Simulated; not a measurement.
# Ni8Si4, r2SCAN +U: a self-consistent calculation at fixed positions

Program: an electronic-structure code (development build), plane waves with its own PAW datasets. The cell is strained, with displaced atoms. It was generated, and needn't be a real material.

## Input

Lengths are in Å, energies in eV and positions fractional. Keys for the starting density, mixing and convergence are left out.

```yaml
crystal:
  lattice:
    - [7.401909, 0.121733, 0.09351]
    - [0.086041, 4.883187, 0.080085]
    - [0.049272, 0.059703, 3.73633]
  atoms:
    - { symbol: Ni, position: [0.209314, 0.026744, 0.744406] }
    - { symbol: Ni, position: [0.802109, 0.99162, 0.286104] }
    - { symbol: Ni, position: [0.696643, 0.465001, 0.254018] }
    - { symbol: Ni, position: [0.272552, 0.528528, 0.733191] }
    - { symbol: Ni, position: [0.054284, 0.343374, 0.290442] }
    - { symbol: Ni, position: [0.943951, 0.687446, 0.750666] }
    - { symbol: Ni, position: [0.581547, 0.202932, 0.712277] }
    - { symbol: Ni, position: [0.441017, 0.820257, 0.197597] }
    - { symbol: Si, position: [0.414542, 0.266497, 0.248506] }
    - { symbol: Si, position: [0.617912, 0.710565, 0.767215] }
    - { symbol: Si, position: [0.882097, 0.266961, 0.777981] }
    - { symbol: Si, position: [0.119328, 0.753665, 0.317312] }
kpoints:
  mp_grid: { grid: [3, 4, 5], shift: [0.5, 0.0, 0.0] }
magnetization:
  spin_polarized: false
scf:
  occupations: { method: fermi_dirac }
  lower_state_search: "off"
hamiltonian:
  pseudopotentials: { kind: paw }
  xc: r2scan
  hubbard:
    projectors: all-electron-ortho-atomic
    sites: [{ species: Ni, l: d, u_eff: 3.62 }]
basis:
  ecutwfc: 500
```

## Result

- Free energy: -49309.2725 eV per cell, -4109.1060 eV per atom (its zero depends on the PAW datasets)
- Energy extrapolated to zero smearing: -49309.2058 eV per cell
- Valence electrons: 160
- k-points at the start of the run: 31
- Spin: not polarised

Electrons near each atom are the smooth valence density's integral over a sphere (radii in Å: Ni 1.38, Si 1.40). The spheres may overlap, only waves up to 11 Å⁻¹ are summed, and the values aren't ionic charges.

| Atom | Electrons |
|---|---|
| Ni 1 | 17.92 |
| Ni 2 | 17.95 |
| Ni 3 | 18.38 |
| Ni 4 | 18.10 |
| Ni 5 | 18.27 |
| Ni 6 | 18.39 |
| Ni 7 | 18.35 |
| Ni 8 | 18.21 |
| Si 9 | 3.80 |
| Si 10 | 3.87 |
| Si 11 | 3.99 |
| Si 12 | 4.24 |

Eigenvalues of the Hubbard occupation matrices (for one spin):

- Ni 1 3d: 0.87 0.89 0.91 0.92 0.93
- Ni 2 3d: 0.86 0.89 0.90 0.92 0.94
- Ni 3 3d: 0.86 0.89 0.90 0.92 0.94
- Ni 4 3d: 0.87 0.89 0.91 0.92 0.93
- Ni 5 3d: 0.87 0.89 0.90 0.92 0.94
- Ni 6 3d: 0.88 0.89 0.90 0.91 0.94
- Ni 7 3d: 0.86 0.89 0.91 0.92 0.94
- Ni 8 3d: 0.86 0.88 0.91 0.92 0.94

Long-wave Fourier components of the smooth valence density, as its integral over the cell times exp(-iG·r), in electrons:

| h k l | d, Å | Re | Im |
|---|---|---|---|
| 1 0 0 | 7.397 | 2.71 | 1.74 |
| 0 1 0 | 4.879 | -4.19 | -1.91 |
| 1 1 0 | 4.137 | -1.27 | 2.66 |
| 1 -1 0 | 4.012 | -13.5 | -0.81 |
| 0 0 1 | 3.734 | -8.51 | 1.30 |
| 2 0 0 | 3.698 | -7.89 | -5.98 |
| 1 0 1 | 3.367 | 24.2 | 0.18 |
| 1 0 -1 | 3.300 | -36.1 | -5.81 |
| 0 1 1 | 3.012 | -0.73 | 9.53 |
| 2 1 0 | 2.996 | -37.9 | 12.4 |
| 0 1 -1 | 2.921 | 2.72 | 8.88 |
| 2 -1 0 | 2.901 | 32.0 | 4.08 |
| 1 1 1 | 2.830 | -38.1 | -9.66 |
| 1 -1 -1 | 2.751 | -39.6 | -2.21 |

This state isn't known to be the ground state.
